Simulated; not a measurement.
# Co2TaAl, a composed functional: a self-consistent calculation at fixed positions

Program: an electronic-structure code (development build), plane waves with its own PAW datasets. The cell is a known structure type with other elements put in, then strained and with its atoms displaced. It was generated, and needn't be a real material.

## Input

Lengths are in Å, energies in eV and positions fractional. Keys for the starting density, mixing and convergence are left out.

```yaml
crystal:
  lattice:
    - [-0.002936, 2.919906, 3.024495]
    - [2.952332, 0.036416, 2.985143]
    - [2.923938, 2.852161, 0.064809]
  atoms:
    - { symbol: Co, position: [0.226041, 0.215007, 0.245449] }
    - { symbol: Co, position: [0.739378, 0.71371, 0.780847] }
    - { symbol: Ta, position: [0.507045, 0.500759, 0.483126] }
    - { symbol: Al, position: [0.067217, 0.95232, 0.960496] }
kpoints:
  mp_grid: { grid: [3, 3, 3], shift: [0, 0, 0] }
magnetization:
  spin_polarized: false
scf:
  occupations: { method: fermi_dirac }
hamiltonian:
  pseudopotentials: { kind: paw }
  xc:
    exchange: pbe
    correlation: pbe
    exx: { coeff: 0.307, omega: 0.282 }
basis:
  ecutwfc: 420
```

## Result

The hybrid ran on the mesh above. Its free energy and density were then corrected to a 5×5×5 mesh, by adding the change that a PBE run showed between the two meshes.

- Free energy: -20717.9726 eV per cell, -5179.4931 eV per atom (its zero depends on the PAW datasets)
- Valence electrons: 50
- k-points at the start of the run: 14
- Spin: not polarised

Electrons near each atom are the smooth valence density's integral over a sphere (radii in Å: Co 1.39, Ta 1.40, Al 1.40). The spheres may overlap, only waves up to 11 Å⁻¹ are summed, and the values aren't ionic charges.

| Atom | Electrons |
|---|---|
| Co 1 | 17.36 |
| Co 2 | 17.35 |
| Ta 3 | 11.49 |
| Al 4 | 2.70 |

Long-wave Fourier components of the smooth valence density, as the integral over the cell of the density times exp(-iG·r), in electrons:

| h k l | d, Å | Re | Im |
|---|---|---|---|
| 1 0 0 | 3.421 | -5.58 | 0.08 |
| 1 1 1 | 3.415 | -10.5 | -1.31 |
| 0 1 0 | 3.359 | -6.70 | 0.28 |
| 0 0 1 | 3.316 | -3.49 | -0.82 |
| 1 1 0 | 2.971 | -16.9 | -8.70 |
| 0 1 1 | 2.939 | -18.0 | -2.59 |
| 1 0 1 | 2.866 | -18.0 | -0.35 |
| 2 1 1 | 2.101 | 22.0 | 6.98 |
| 1 2 1 | 2.099 | 21.1 | 9.14 |
| 1 0 -1 | 2.080 | 22.8 | 3.27 |
| 1 -1 0 | 2.063 | 23.1 | -2.34 |
| 1 1 2 | 2.041 | 22.0 | 3.66 |
| 0 1 -1 | 2.027 | 21.7 | 5.44 |
| 2 2 1 | 1.804 | -0.25 | 1.74 |

This state isn't known to be the ground state. Spin polarisation was switched off, and a magnetic state may lie much lower.
